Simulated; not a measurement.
# CuSr2O3, PBEsol with spin-orbit coupling: a self-consistent calculation at fixed positions

Program: an electronic-structure code (development build), plane waves with its own PAW datasets. The cell is a known structure type with other elements put in, at an estimated volume. It was generated, and needn't be a real material.

## Input

Lengths are in Å, energies in eV and positions fractional. Keys for the starting density, mixing and convergence are left out.

```yaml
crystal:
  lattice:
    - [0.0, 3.914155, 0.0]
    - [3.47381, 0.0, 0.0]
    - [1.736905, 1.957077, -6.310987]
  atoms:
    - { symbol: Cu, position: [0.5, 0.0, 0.0], spin: 1, spin_axis: [0.25423, 0.28646, -0.92375] }
    - { symbol: Sr, position: [0.14752, 0.64752, 0.70496] }
    - { symbol: Sr, position: [0.85248, 0.35248, 0.29504] }
    - { symbol: O, position: [0.34021, 0.84021, 0.31958] }
    - { symbol: O, position: [0.65979, 0.15979, 0.68042] }
    - { symbol: O, position: [0.0, 0.0, 0.0] }
kpoints:
  mp_grid: { grid: [5, 5, 3], shift: [0.5, 0.0, 0.5] }
magnetization:
  noncollinear: true
  spin_orbit: true
scf:
  occupations: { method: gaussian, width: 0.021 }
hamiltonian:
  pseudopotentials: { kind: paw_fr }
  xc: pbesol
basis:
  ecutwfc: 420
```

## Result

- Free energy: -15262.5020 eV per cell, -2543.7503 eV per atom (its zero depends on the PAW datasets)
- Energy extrapolated to zero smearing: -15262.5015 eV per cell
- Valence electrons: 57
- k-points at the start of the run: 38
- Spin: spinor wavefunctions
- Total spin moment of the cell: about (0.1, 0.1, -0.2) μB

Electrons near each atom are the smooth valence density's integral over a sphere (radii in Å: Cu 1.40, Sr 1.40, O 0.95). The spheres may overlap, only waves up to 11 Å⁻¹ are summed, and the values aren't ionic charges. The spin moments are the program's own, under a smooth weight round each atom that overlaps its neighbours', so an atom can show some of a neighbour's spin and they needn't add up to the total.

| Atom | Electrons | Spin moment (x, y, z), μB |
|---|---|---|
| Cu 1 | 18.97 | 0.03, 0.03, -0.10 |
| Sr 2 | 8.17 | 0.00, 0.00, 0.00 |
| Sr 3 | 8.17 | 0.00, 0.00, 0.00 |
| O 4 | 5.60 | 0.01, 0.01, -0.03 |
| O 5 | 5.60 | 0.01, 0.01, -0.03 |
| O 6 | 5.65 | 0.01, 0.01, -0.04 |

Long-wave Fourier components of the smooth valence density, as its integral over the cell times exp(-iG·r), in electrons:

| h k l | d, Å | Re | Im |
|---|---|---|---|
| 0 0 1 | 6.311 | 14.0 | 0.00 |
| 1 0 0 | 3.739 | -9.04 | 0.00 |
| 1 0 1 | 3.739 | -9.04 | 0.00 |
| 0 1 0 | 3.349 | 18.8 | 0.00 |
| 0 1 1 | 3.349 | 18.8 | 0.00 |
| 0 0 2 | 3.155 | 4.95 | 0.00 |
| 1 0 -1 | 2.866 | -9.31 | 0.00 |
| 1 0 2 | 2.866 | -9.31 | 0.00 |
| 0 1 2 | 2.679 | 17.1 | 0.00 |
| 0 1 -1 | 2.679 | 17.1 | 0.00 |
| 1 1 1 | 2.598 | -25.2 | 0.00 |
| 1 -1 0 | 2.598 | -25.2 | 0.00 |
| 1 1 0 | 2.402 | -4.03 | 0.00 |
| 1 -1 -1 | 2.402 | -4.03 | 0.00 |

This state isn't known to be the ground state.
